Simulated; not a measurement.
# O4Au2Al2Ga, r2SCAN with spin-orbit coupling: a self-consistent calculation at fixed positions

Program: an electronic-structure code (development build), plane waves with its own PAW datasets. The cell is a crystal's, with a point defect. It was generated, and needn't be a real material.

## Input

Lengths are in Å, energies in eV and positions fractional. Keys for the starting density, mixing and convergence are left out.

```yaml
crystal:
  lattice:
    - [2.993698, 0.013572, -0.042831]
    - [-1.485096, 2.642557, 0.082062]
    - [-0.183415, 0.299884, 12.52335]
  atoms:
    - { symbol: O, position: [0.334832, 0.640681, 0.075652] }
    - { symbol: O, position: [0.646288, 0.329127, 0.577498] }
    - { symbol: O, position: [0.280027, 0.672037, 0.430833] }
    - { symbol: O, position: [0.669668, 0.319773, 0.934876] }
    - { symbol: Au, position: [0.35494, 0.659019, 0.258571] }
    - { symbol: Au, position: [0.647957, 0.366875, 0.755604] }
    - { symbol: Al, position: [0.989776, 0.97894, 0.993386] }
    - { symbol: Al, position: [0.991752, 0.982002, 0.503281] }
    - { symbol: Ga, position: [0.350901, 0.650326, 0.915296] }
kpoints:
  mp_grid: { grid: [7, 7, 2], shift: [0.0, 0.5, 0.0] }
magnetization:
  noncollinear: true
  spin_orbit: true
scf:
  occupations: { method: fermi_dirac, width: 0.1045 }
hamiltonian:
  pseudopotentials: { kind: paw_fr }
  xc: r2scan
total_charge: 1
basis:
  ecutwfc: 500
```

## Result

- Free energy: -33423.3403 eV per cell, -3713.7045 eV per atom (its zero depends on the PAW datasets)
- Energy extrapolated to zero smearing: -33423.2956 eV per cell
- Valence electrons: 80
- k-points at the start of the run: 50
- Spin: spinor wavefunctions, with every site's spin moment under 0.01 μB

Electrons near each atom are the smooth valence density's integral over a sphere (radii in Å: O 0.95, Au 1.40, Al 1.40, Ga 1.40). The spheres may overlap, only waves up to 11 Å⁻¹ are summed, and the values aren't ionic charges.

| Atom | Electrons |
|---|---|
| O 1 | 5.76 |
| O 2 | 5.72 |
| O 3 | 5.74 |
| O 4 | 6.26 |
| Au 5 | 17.57 |
| Au 6 | 17.82 |
| Al 7 | 4.72 |
| Al 8 | 3.16 |
| Ga 9 | 14.98 |

Long-wave Fourier components of the smooth valence density, as its integral over the cell times exp(-iG·r), in electrons:

| h k l | d, Å | Re | Im |
|---|---|---|---|
| 0 0 1 | 12.509 | 10.5 | 6.50 |
| 0 0 2 | 6.255 | -10.0 | 12.4 |
| 0 0 3 | 4.170 | 0.95 | 10.5 |
| 0 0 4 | 3.127 | 15.9 | 3.94 |
| 0 1 0 | 2.647 | -25.2 | 7.41 |
| 1 0 0 | 2.616 | -24.1 | -7.32 |
| 0 1 1 | 2.615 | 14.1 | 1.10 |
| 1 -1 0 | 2.594 | -16.0 | 6.87 |
| 0 1 -1 | 2.565 | -22.7 | 7.75 |
| 1 -1 -1 | 2.565 | -21.9 | 6.88 |
| 1 0 -1 | 2.562 | 13.7 | -1.14 |
| 1 0 1 | 2.560 | -23.2 | -7.10 |
| 1 -1 1 | 2.516 | 19.2 | 7.59 |
| 0 0 5 | 2.502 | -7.24 | 4.05 |

This state isn't known to be the ground state.
